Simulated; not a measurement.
# Ba2F2Ho2Sb2, PBE: a self-consistent calculation at fixed positions

Program: an electronic-structure code (development build), plane waves with its own PAW datasets. The cell is a known structure type with other elements put in, then strained and with its atoms displaced. It was generated, and needn't be a real material.

## Input

Lengths are in Å, energies in eV and positions fractional. Keys for the starting density, mixing and convergence are left out.

```yaml
crystal:
  lattice:
    - [4.735157, 0.010871, -0.014226]
    - [0.010871, 4.759938, -0.012214]
    - [-0.031345, -0.026911, 10.637454]
  atoms:
    - { symbol: Ba, position: [0.723575, 0.73125, 0.37689] }
    - { symbol: Ba, position: [0.282385, 0.285966, 0.631408] }
    - { symbol: F, position: [0.266644, 0.813302, 0.49911] }
    - { symbol: F, position: [0.700171, 0.19316, 0.484457] }
    - { symbol: Ho, position: [0.222314, 0.705473, 0.023288] }
    - { symbol: Ho, position: [0.782074, 0.227297, 0.030516] }
    - { symbol: Sb, position: [0.251058, 0.246622, 0.139604] }
    - { symbol: Sb, position: [0.862772, 0.778403, 0.817774] }
kpoints:
  mp_grid: { grid: [4, 4, 2], shift: [0.0, 0.0, 0.5] }
magnetization:
  spin_polarized: false
scf:
  occupations: { method: fermi_dirac }
  lower_state_search: "off"
hamiltonian:
  pseudopotentials: { kind: paw }
  xc: pbe
basis:
  ecutwfc: 420
```

## Result

- Free energy: -49125.7509 eV per cell, -6140.7189 eV per atom (its zero depends on the PAW datasets)
- Energy extrapolated to zero smearing: -49125.0897 eV per cell
- Valence electrons: 106
- k-points at the start of the run: 16
- Spin: not polarised

Electrons near each atom are the smooth valence density's integral over a sphere (radii in Å: Ba 1.40, F 0.96, Ho 1.40, Sb 1.40). The spheres may overlap, only waves up to 11 Å⁻¹ are summed, and the values aren't ionic charges.

| Atom | Electrons |
|---|---|
| Ba 1 | 7.34 |
| Ba 2 | 7.32 |
| F 3 | 6.69 |
| F 4 | 6.70 |
| Ho 5 | 19.27 |
| Ho 6 | 19.24 |
| Sb 7 | 13.65 |
| Sb 8 | 13.20 |

Long-wave Fourier components of the smooth valence density, as its integral over the cell times exp(-iG·r), in electrons:

| h k l | d, Å | Re | Im |
|---|---|---|---|
| 0 0 1 | 10.637 | 28.5 | -5.06 |
| 0 0 2 | 5.319 | 35.5 | -13.4 |
| 0 1 0 | 4.760 | 2.81 | -0.61 |
| 1 0 0 | 4.735 | 9.26 | -3.19 |
| 0 1 -1 | 4.353 | 7.95 | -4.50 |
| 0 1 1 | 4.337 | -17.2 | -2.06 |
| 1 0 -1 | 4.335 | 20.8 | -9.80 |
| 1 0 1 | 4.316 | 5.72 | 1.91 |
| 0 1 -2 | 3.556 | 28.0 | -6.79 |
| 1 0 -2 | 3.547 | 23.0 | -6.69 |
| 0 0 3 | 3.546 | 2.46 | -24.9 |
| 0 1 2 | 3.538 | -25.4 | -1.72 |
| 1 0 2 | 3.526 | -25.6 | -0.71 |
| 1 1 0 | 3.365 | 13.7 | 14.3 |

This state isn't known to be the ground state.
